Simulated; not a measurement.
# Os4Th2, r2SCAN: a self-consistent calculation at fixed positions

Program: an electronic-structure code (development build), plane waves with its own PAW datasets. The cell is strained, with displaced atoms. It was generated, and needn't be a real material.

## Input

Lengths are in Å, energies in eV and positions fractional. Keys for the starting density, mixing and convergence are left out.

```yaml
crystal:
  lattice:
    - [0.007843, 3.829792, 3.842605]
    - [3.850339, 0.004684, 3.845765]
    - [3.86169, 3.844302, -0.006667]
  atoms:
    - { symbol: Os, position: [0.670614, 0.623631, 0.589096] }
    - { symbol: Os, position: [0.121995, 0.620117, 0.613023] }
    - { symbol: Os, position: [0.628749, 0.627673, 0.118337] }
    - { symbol: Os, position: [0.615955, 0.125931, 0.626071] }
    - { symbol: Th, position: [0.9918, 0.995579, 0.984352] }
    - { symbol: Th, position: [0.24403, 0.263535, 0.235591] }
kpoints:
  mp_grid: { grid: [4, 4, 4], shift: [0.0, 0.0, 0.0] }
magnetization:
  spin_polarized: false
scf:
  occupations: { method: tetrahedron }
  lower_state_search: "off"
hamiltonian:
  pseudopotentials: { kind: paw }
  xc: r2scan
basis:
  ecutwfc: 500
```

## Result

- Free energy: -72080.8904 eV per cell, -12013.4817 eV per atom (its zero depends on the PAW datasets)
- Valence electrons: 88
- k-points at the start of the run: 36
- Spin: not polarised

Electrons near each atom are the smooth valence density's integral over a sphere (radii in Å: Os 1.40, Th 1.40). The spheres may overlap, only waves up to 11 Å⁻¹ are summed, and the values aren't ionic charges.

| Atom | Electrons |
|---|---|
| Os 1 | 15.09 |
| Os 2 | 15.06 |
| Os 3 | 15.02 |
| Os 4 | 15.01 |
| Th 5 | 8.73 |
| Th 6 | 8.72 |

Long-wave Fourier components of the smooth valence density, as its integral over the cell times exp(-iG·r), in electrons:

| h k l | d, Å | Re | Im |
|---|---|---|---|
| 0 0 1 | 4.452 | -11.7 | 8.68 |
| 1 1 1 | 4.442 | -8.80 | -11.0 |
| 0 1 0 | 4.435 | -11.2 | 10.3 |
| 1 0 0 | 4.430 | -7.42 | 12.7 |
| 0 1 1 | 3.852 | 3.64 | 1.09 |
| 1 1 0 | 3.848 | -4.70 | 1.16 |
| 1 0 1 | 3.835 | -1.40 | 0.10 |
| 1 1 2 | 2.724 | 5.75 | 1.39 |
| 1 0 -1 | 2.723 | 4.88 | -2.79 |
| 1 2 1 | 2.721 | 5.75 | 1.69 |
| 0 1 -1 | 2.720 | 5.66 | -2.41 |
| 2 1 1 | 2.713 | 6.28 | 3.16 |
| 1 -1 0 | 2.711 | 5.49 | -2.40 |
| 0 1 2 | 2.326 | 7.17 | 14.4 |

This state isn't known to be the ground state.
